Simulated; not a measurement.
# S4Rb4Cu2, a composed functional: a self-consistent calculation at fixed positions

Program: an electronic-structure code (development build), plane waves with its own PAW datasets. The cell is a known structure type with other elements put in, at an estimated volume. It was generated, and needn't be a real material.

## Input

Lengths are in Å, energies in eV and positions fractional. Keys for the starting density, mixing and convergence are left out.

```yaml
crystal:
  lattice:
    - [0.0, 0.0, 6.369279]
    - [7.203002, 0.0, 0.0]
    - [3.601501, 6.647524, -3.184639]
  atoms:
    - { symbol: S, position: [0.8996, 0.2877, 0.7992] }
    - { symbol: S, position: [0.1004, 0.7123, 0.2008] }
    - { symbol: S, position: [0.6004, 0.0869, 0.2008] }
    - { symbol: S, position: [0.3996, 0.9131, 0.7992] }
    - { symbol: Rb, position: [0.14885, 0.19605, 0.2977] }
    - { symbol: Rb, position: [0.85115, 0.80395, 0.7023] }
    - { symbol: Rb, position: [0.35115, 0.49375, 0.7023] }
    - { symbol: Rb, position: [0.64885, 0.50625, 0.2977] }
    - { symbol: Cu, position: [0.25, 0.0, 0.0] }
    - { symbol: Cu, position: [0.75, 0.0, 0.0] }
kpoints:
  mp_grid: { grid: [3, 3, 3], shift: [0.0, 0.0, 0.0] }
magnetization:
  spin_polarized: false
scf:
  occupations: { method: fermi_dirac }
  lower_state_search: "off"
hamiltonian:
  pseudopotentials: { kind: paw }
  xc: { exchange: pbe, correlation: pbe }
basis:
  ecutwfc: 420
```

## Result

- Free energy: -29935.0626 eV per cell, -2993.5063 eV per atom (its zero depends on the PAW datasets)
- Energy extrapolated to zero smearing: -29934.8967 eV per cell
- Valence electrons: 98
- k-points at the start of the run: 8
- Spin: not polarised

Electrons near each atom are the smooth valence density's integral over a sphere (radii in Å: S 1.32, Rb 1.40, Cu 1.40). The spheres may overlap, only waves up to 11 Å⁻¹ are summed, and the values aren't ionic charges.

| Atom | Electrons |
|---|---|
| S 1 | 5.22 |
| S 2 | 5.22 |
| S 3 | 5.22 |
| S 4 | 5.22 |
| Rb 5 | 7.46 |
| Rb 6 | 7.46 |
| Rb 7 | 7.46 |
| Rb 8 | 7.46 |
| Cu 9 | 18.30 |
| Cu 10 | 18.30 |

Long-wave Fourier components of the smooth valence density, as its integral over the cell times exp(-iG·r), in electrons:

| h k l | d, Å | Re | Im |
|---|---|---|---|
| 0 0 1 | 6.647 | 33.4 | 0.00 |
| 0 1 0 | 6.333 | 32.2 | 0.00 |
| 0 1 1 | 6.333 | 32.2 | 0.00 |
| 1 1 1 | 3.876 | -3.85 | 0.00 |
| 1 1 -1 | 3.876 | 3.85 | 0.00 |
| 1 -1 0 | 3.876 | 3.85 | 0.00 |
| 1 -1 -2 | 3.876 | -3.85 | 0.00 |
| 0 1 2 | 3.775 | 40.9 | 0.00 |
| 0 1 -1 | 3.775 | 40.9 | 0.00 |
| 0 2 1 | 3.602 | 13.6 | 0.00 |
| 0 0 2 | 3.324 | 4.43 | 0.00 |
| 2 0 -1 | 3.185 | 0.04 | 0.00 |
| 0 2 0 | 3.167 | 29.0 | 0.00 |
| 0 2 2 | 3.167 | 29.0 | 0.00 |

This state isn't known to be the ground state.
